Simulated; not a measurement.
# GeO, r2SCAN0: a self-consistent calculation at fixed positions

Program: an electronic-structure code (development build), plane waves with its own PAW datasets. The cell is a known structure type with other elements put in, then strained and with its atoms displaced. It was generated, and needn't be a real material.

## Input

Lengths are in Å, energies in eV and positions fractional. Keys for the starting density, mixing and convergence are left out.

```yaml
crystal:
  lattice:
    - [0.006013, 2.18928, 2.279496]
    - [2.339142, -0.054515, 2.340024]
    - [2.281628, 2.192295, 0.002998]
  atoms:
    - { symbol: Ge, position: [0.966298, 0.992643, 0.013917] }
    - { symbol: O, position: [0.485988, 0.528593, 0.44089] }
kpoints:
  mp_grid: { grid: [4, 4, 4], shift: [0, 0, 0] }
magnetization:
  spin_polarized: false
scf:
  occupations: { method: fermi_dirac }
hamiltonian:
  pseudopotentials: { kind: paw }
  xc: r2scan0
basis:
  ecutwfc: 500
```

## Result

The hybrid ran on the mesh above. Its free energy and density were then corrected to a 7×7×7 mesh, by adding the change that an r2SCAN run showed between the two meshes.

- Free energy: -4868.0171 eV per cell, -2434.0085 eV per atom (its zero depends on the PAW datasets)
- Valence electrons: 20
- k-points at the start of the run: 36
- Spin: not polarised

Electrons near each atom are the smooth valence density's integral over a sphere (radii in Å: Ge 1.40, O 0.95). The spheres may overlap, only waves up to 11 Å⁻¹ are summed, and the values aren't ionic charges.

| Atom | Electrons |
|---|---|
| Ge 1 | 12.82 |
| O 2 | 5.67 |

Long-wave Fourier components of the smooth valence density, as the integral over the cell of the density times exp(-iG·r), in electrons:

| h k l | d, Å | Re | Im |
|---|---|---|---|
| 0 1 0 | 2.695 | 4.92 | 1.12 |
| 1 1 1 | 2.609 | 4.82 | 0.40 |
| 0 0 1 | 2.607 | 5.04 | -2.17 |
| 1 0 0 | 2.603 | 4.61 | 1.49 |
| 1 1 0 | 2.307 | 11.5 | 1.70 |
| 0 1 1 | 2.306 | 11.7 | 0.39 |
| 1 0 1 | 2.217 | 11.0 | 2.59 |
| 1 2 1 | 1.654 | 8.26 | 1.55 |
| 0 1 -1 | 1.619 | 7.82 | -0.30 |
| 1 -1 0 | 1.616 | 8.01 | 1.56 |
| 1 0 -1 | 1.609 | 7.77 | 1.20 |
| 1 1 2 | 1.581 | 7.50 | 1.71 |
| 2 1 1 | 1.579 | 7.36 | 2.93 |
| 1 2 0 | 1.409 | 3.60 | 1.98 |

This state isn't known to be the ground state.
